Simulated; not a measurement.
# PbBrSr3, a composed functional: a self-consistent calculation at fixed positions

Program: an electronic-structure code (development build), plane waves with its own PAW datasets. The cell is a known structure type with other elements put in, at an estimated volume. It was generated, and needn't be a real material.

## Input

Lengths are in Å, energies in eV and positions fractional. Keys for the starting density, mixing and convergence are left out.

```yaml
crystal:
  lattice:
    - [5.522539, 0.0, 0.0]
    - [0.0, 5.522539, 0.0]
    - [0.0, 0.0, 5.522539]
  atoms:
    - { symbol: Pb, position: [0.0, 0.0, 0.0] }
    - { symbol: Br, position: [0.5, 0.5, 0.5] }
    - { symbol: Sr, position: [0.0, 0.5, 0.5] }
    - { symbol: Sr, position: [0.5, 0.0, 0.5] }
    - { symbol: Sr, position: [0.5, 0.5, 0.0] }
kpoints:
  mp_grid: { grid: [2, 2, 2], shift: [0, 0, 0] }
magnetization:
  spin_polarized: false
scf:
  occupations: { method: cold, width: 0.0137 }
hamiltonian:
  pseudopotentials: { kind: paw }
  xc:
    exchange: pbe
    correlation: pbe
    exx: [{ coeff: 0.155, omega: 1.101 }, { coeff: 0.032 }]
basis:
  ecutwfc: 420
```

## Result

The hybrid ran on the mesh above. Its free energy and density were then corrected to a 3×3×3 mesh, by adding the change that a PBE run showed between the two meshes.

- Free energy: -25330.7923 eV per cell, -5066.1585 eV per atom (its zero depends on the PAW datasets)
- Valence electrons: 51
- k-points at the start of the run: 4
- Spin: not polarised

Electrons near each atom are the smooth valence density's integral over a sphere (radii in Å: Pb 1.40, Br 1.40, Sr 1.40). The spheres may overlap, only waves up to 11 Å⁻¹ are summed, and the values aren't ionic charges.

| Atom | Electrons |
|---|---|
| Pb 1 | 11.99 |
| Br 2 | 6.45 |
| Sr 3 | 8.13 |
| Sr 4 | 8.13 |
| Sr 5 | 8.13 |

Long-wave Fourier components of the smooth valence density, as its integral over the cell times exp(-iG·r), in electrons:

| h k l | d, Å | Re | Im |
|---|---|---|---|
| 0 0 1 | 5.522 | -1.26 | 0.00 |
| 0 1 0 | 5.522 | -1.26 | 0.00 |
| 1 0 0 | 5.522 | -1.26 | 0.00 |
| 0 1 1 | 3.905 | 7.59 | 0.00 |
| 0 1 -1 | 3.905 | 7.59 | 0.00 |
| 1 0 1 | 3.905 | 7.59 | 0.00 |
| 1 0 -1 | 3.905 | 7.59 | 0.00 |
| 1 1 0 | 3.905 | 7.59 | 0.00 |
| 1 -1 0 | 3.905 | 7.59 | 0.00 |
| 1 1 1 | 3.188 | 19.5 | 0.00 |
| 1 1 -1 | 3.188 | 19.5 | 0.00 |
| 1 -1 1 | 3.188 | 19.5 | 0.00 |
| 1 -1 -1 | 3.188 | 19.5 | 0.00 |
| 0 0 2 | 2.761 | 21.7 | 0.00 |

This state isn't known to be the ground state.
